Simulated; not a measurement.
# O7Be4Te, PBE: a self-consistent calculation at fixed positions

Program: an electronic-structure code (development build), plane waves with its own PAW datasets. The cell is disordered. It was generated, and needn't be a real material.

## Input

Lengths are in Å, energies in eV and positions fractional. Keys for the starting density, mixing and convergence are left out.

```yaml
crystal:
  lattice:
    - [4.811975, 0.166354, 0.334638]
    - [-0.421569, 5.367764, 0.151626]
    - [0.325102, 0.186017, 4.589321]
  atoms:
    - { symbol: O, position: [0.380215, 0.34363, 0.241772] }
    - { symbol: O, position: [0.502071, 0.028907, 0.349607] }
    - { symbol: O, position: [0.534065, 0.611548, 0.514132] }
    - { symbol: O, position: [0.358986, 0.005721, 0.004172] }
    - { symbol: O, position: [0.163207, 0.262165, 0.753446] }
    - { symbol: O, position: [0.08135, 0.495015, 0.458802] }
    - { symbol: O, position: [0.724343, 0.904099, 0.58177] }
    - { symbol: Be, position: [0.822453, 0.216425, 0.077922] }
    - { symbol: Be, position: [0.597037, 0.258579, 0.677235] }
    - { symbol: Be, position: [0.192081, 0.759169, 0.743237] }
    - { symbol: Be, position: [0.090196, 0.058277, 0.397644] }
    - { symbol: Te, position: [0.684845, 0.673014, 0.011786] }
kpoints:
  mp_grid: { grid: [4, 4, 4], shift: [0.0, 0.5, 0.5] }
magnetization:
  spin_polarized: false
scf:
  occupations: { method: methfessel_paxton, width: 0.0207 }
  lower_state_search: "off"
hamiltonian:
  pseudopotentials: { kind: paw }
  xc: pbe
basis:
  ecutwfc: 420
```

## Result

- Free energy: -11300.2506 eV per cell, -941.6876 eV per atom (its zero depends on the PAW datasets)
- Energy extrapolated to zero smearing: -11300.2506 eV per cell
- Valence electrons: 66
- k-points at the start of the run: 32
- Spin: not polarised

Electrons near each atom are the smooth valence density's integral over a sphere (radii in Å: O 0.95, Be 1.31, Te 1.40). The spheres may overlap, only waves up to 11 Å⁻¹ are summed, and the values aren't ionic charges.

| Atom | Electrons |
|---|---|
| O 1 | 5.44 |
| O 2 | 5.53 |
| O 3 | 5.50 |
| O 4 | 5.49 |
| O 5 | 5.42 |
| O 6 | 5.35 |
| O 7 | 5.54 |
| Be 8 | 1.66 |
| Be 9 | 1.67 |
| Be 10 | 1.58 |
| Be 11 | 1.86 |
| Te 12 | 14.01 |

Long-wave Fourier components of the smooth valence density, as the integral over the cell of the density times exp(-iG·r), in electrons:

| h k l | d, Å | Re | Im |
|---|---|---|---|
| 0 1 0 | 5.369 | -2.53 | 5.17 |
| 1 0 0 | 4.772 | -15.1 | 3.00 |
| 0 0 1 | 4.548 | -0.43 | -2.67 |
| 1 -1 0 | 3.661 | 13.1 | 4.72 |
| 0 1 1 | 3.595 | 0.11 | 5.09 |
| 1 0 1 | 3.558 | -4.40 | 11.1 |
| 1 1 0 | 3.479 | -21.8 | -6.43 |
| 0 1 -1 | 3.357 | 2.74 | 2.54 |
| 1 0 -1 | 3.078 | -1.67 | -4.43 |
| 1 1 1 | 2.988 | 2.27 | -11.2 |
| 1 -1 1 | 2.944 | 1.75 | -7.09 |
| 1 -1 -1 | 2.768 | 11.6 | -14.1 |
| 0 2 0 | 2.684 | 3.02 | -4.50 |
| 1 1 -1 | 2.583 | -6.85 | -11.2 |

This state isn't known to be the ground state.
